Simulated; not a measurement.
# CaAu5, r2SCAN: a self-consistent calculation at fixed positions

Program: an electronic-structure code (development build), plane waves with its own PAW datasets. The cell is a known structure type with other elements put in, at an estimated volume. It was generated, and needn't be a real material.

## Input

Lengths are in Å, energies in eV and positions fractional. Keys for the starting density, mixing and convergence are left out.

```yaml
crystal:
  lattice:
    - [2.811877, 4.870309, 0.0]
    - [-2.811877, 4.870309, 0.0]
    - [0.0, 0.0, 4.613337]
  atoms:
    - { symbol: Ca, position: [0.0, 0.0, 0.0] }
    - { symbol: Au, position: [0.3333, 0.3334, 0.0] }
    - { symbol: Au, position: [0.6666, 0.6667, 0.0] }
    - { symbol: Au, position: [0.5, 0.5, 0.5] }
    - { symbol: Au, position: [0.5, 0.0, 0.5] }
    - { symbol: Au, position: [0.0, 0.5, 0.5] }
kpoints:
  mp_grid: { grid: [4, 4, 4], shift: [0.0, 0.0, 0.5] }
magnetization:
  spin_polarized: false
scf:
  occupations: { method: fermi_dirac, width: 0.0655 }
  lower_state_search: "off"
hamiltonian:
  pseudopotentials: { kind: paw }
  xc: r2scan
basis:
  ecutwfc: 500
```

## Result

- Free energy: -67641.6263 eV per cell, -11273.6044 eV per atom (its zero depends on the PAW datasets)
- Energy extrapolated to zero smearing: -67641.6028 eV per cell
- Valence electrons: 105
- k-points at the start of the run: 14
- Spin: not polarised

Electrons near each atom are the smooth valence density's integral over a sphere (radii in Å: Ca 1.40, Au 1.40). The spheres may overlap, only waves up to 11 Å⁻¹ are summed, and the values aren't ionic charges.

| Atom | Electrons |
|---|---|
| Ca 1 | 8.27 |
| Au 2 | 17.89 |
| Au 3 | 17.89 |
| Au 4 | 17.90 |
| Au 5 | 17.90 |
| Au 6 | 17.90 |

Long-wave Fourier components of the smooth valence density, as the integral over the cell of the density times exp(-iG·r), in electrons:

| h k l | d, Å | Re | Im |
|---|---|---|---|
| 1 0 0 | 4.870 | -23.8 | 0.00 |
| 0 1 0 | 4.870 | -23.8 | 0.00 |
| 1 1 0 | 4.870 | -23.8 | 0.00 |
| 0 0 1 | 4.613 | -7.95 | 0.00 |
| 0 1 1 | 3.349 | 6.00 | 0.00 |
| 0 1 -1 | 3.349 | 6.00 | 0.00 |
| 1 0 1 | 3.349 | 6.00 | 0.00 |
| 1 0 -1 | 3.349 | 6.00 | 0.00 |
| 1 1 1 | 3.349 | 6.01 | 0.00 |
| 1 1 -1 | 3.349 | 6.01 | 0.00 |
| 1 -1 0 | 2.812 | 16.2 | 0.01 |
| 2 1 0 | 2.812 | 16.2 | 0.01 |
| 1 2 0 | 2.812 | 16.2 | -0.01 |
| 2 0 0 | 2.435 | 23.3 | -0.01 |

This state isn't known to be the ground state.
